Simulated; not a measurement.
# F6FeNb, PBE +U: a self-consistent calculation at fixed positions

Program: an electronic-structure code (development build), plane waves with its own PAW datasets. The cell is strained, with displaced atoms. It was generated, and needn't be a real material.

## Input

Lengths are in Å, energies in eV and positions fractional. Keys for the starting density, mixing and convergence are left out.

```yaml
crystal:
  lattice:
    - [5.583304, 0.073969, 0.008223]
    - [-2.727593, 4.730054, 0.071261]
    - [-2.763183, 1.627348, 4.762718]
  atoms:
    - { symbol: F, position: [0.344856, 0.255229, 0.243615] }
    - { symbol: F, position: [0.756193, 0.845694, 0.269146] }
    - { symbol: F, position: [0.164316, 0.666532, 0.242341] }
    - { symbol: F, position: [0.672208, 0.729585, 0.743625] }
    - { symbol: F, position: [0.266059, 0.173493, 0.755676] }
    - { symbol: F, position: [0.839539, 0.343194, 0.725449] }
    - { symbol: Fe, position: [0.017424, 0.990458, 0.009345] }
    - { symbol: Nb, position: [0.510658, 0.505419, 0.487218] }
kpoints:
  mp_grid: { grid: [4, 4, 4], shift: [0.5, 0.0, 0.5] }
magnetization:
  spin_polarized: true
scf:
  occupations: { method: methfessel_paxton, width: 0.0219 }
hamiltonian:
  pseudopotentials: { kind: paw }
  xc: pbe
  hubbard:
    projectors: all-electron-ortho-atomic
    sites: [{ species: Fe, l: d, u_eff: 3.55 }]
basis:
  ecutwfc: 420
```

## Result

- Free energy: -13886.1866 eV per cell, -1735.7733 eV per atom (its zero depends on the PAW datasets)
- Energy extrapolated to zero smearing: -13886.1866 eV per cell
- Valence electrons: 71
- k-points at the start of the run: 32
- Spin: collinear
- Total spin moment of the cell: about 3.0 μB

Electrons near each atom are the smooth valence density's integral over a sphere (radii in Å: F 0.96, Fe 1.40, Nb 1.40). The spheres may overlap, only waves up to 11 Å⁻¹ are summed, and the values aren't ionic charges. The spin moments are the program's own, from other spheres that don't overlap.

| Atom | Electrons | Spin moment, μB |
|---|---|---|
| F 1 | 6.72 | 0.02 |
| F 2 | 6.74 | 0.00 |
| F 3 | 6.75 | 0.03 |
| F 4 | 6.72 | 0.01 |
| F 5 | 6.72 | 0.02 |
| F 6 | 6.73 | 0.00 |
| Fe 7 | 15.33 | 3.31 |
| Nb 8 | 11.59 | -0.45 |

Eigenvalues of the Hubbard occupation matrices (spin up; spin down):

- Fe 7 3d: 0.99 0.99 1.00 1.00 1.00; 0.04 0.04 0.06 0.10 0.99

Long-wave Fourier components of the smooth valence density, as its integral over the cell times exp(-iG·r), in electrons:

| h k l | d, Å | Re | Im |
|---|---|---|---|
| 0 0 1 | 4.740 | 2.87 | -1.51 |
| 1 0 0 | 4.636 | 3.78 | -0.56 |
| 1 -1 -1 | 4.534 | 3.02 | -1.83 |
| 0 1 0 | 4.475 | 3.03 | 0.83 |
| 0 1 1 | 4.017 | 29.8 | -1.33 |
| 1 0 -1 | 3.986 | 29.2 | -4.11 |
| 1 -1 0 | 3.931 | 29.7 | -3.88 |
| 1 0 1 | 2.897 | 9.30 | -4.10 |
| 1 -1 -2 | 2.868 | 9.95 | -3.26 |
| 0 1 -1 | 2.807 | 9.59 | 1.65 |
| 1 1 0 | 2.793 | 3.88 | -0.11 |
| 2 -1 -1 | 2.791 | 5.09 | -3.75 |
| 1 -2 -1 | 2.729 | 2.14 | 0.52 |
| 0 1 2 | 2.477 | 4.03 | 0.76 |

This state isn't known to be the ground state.
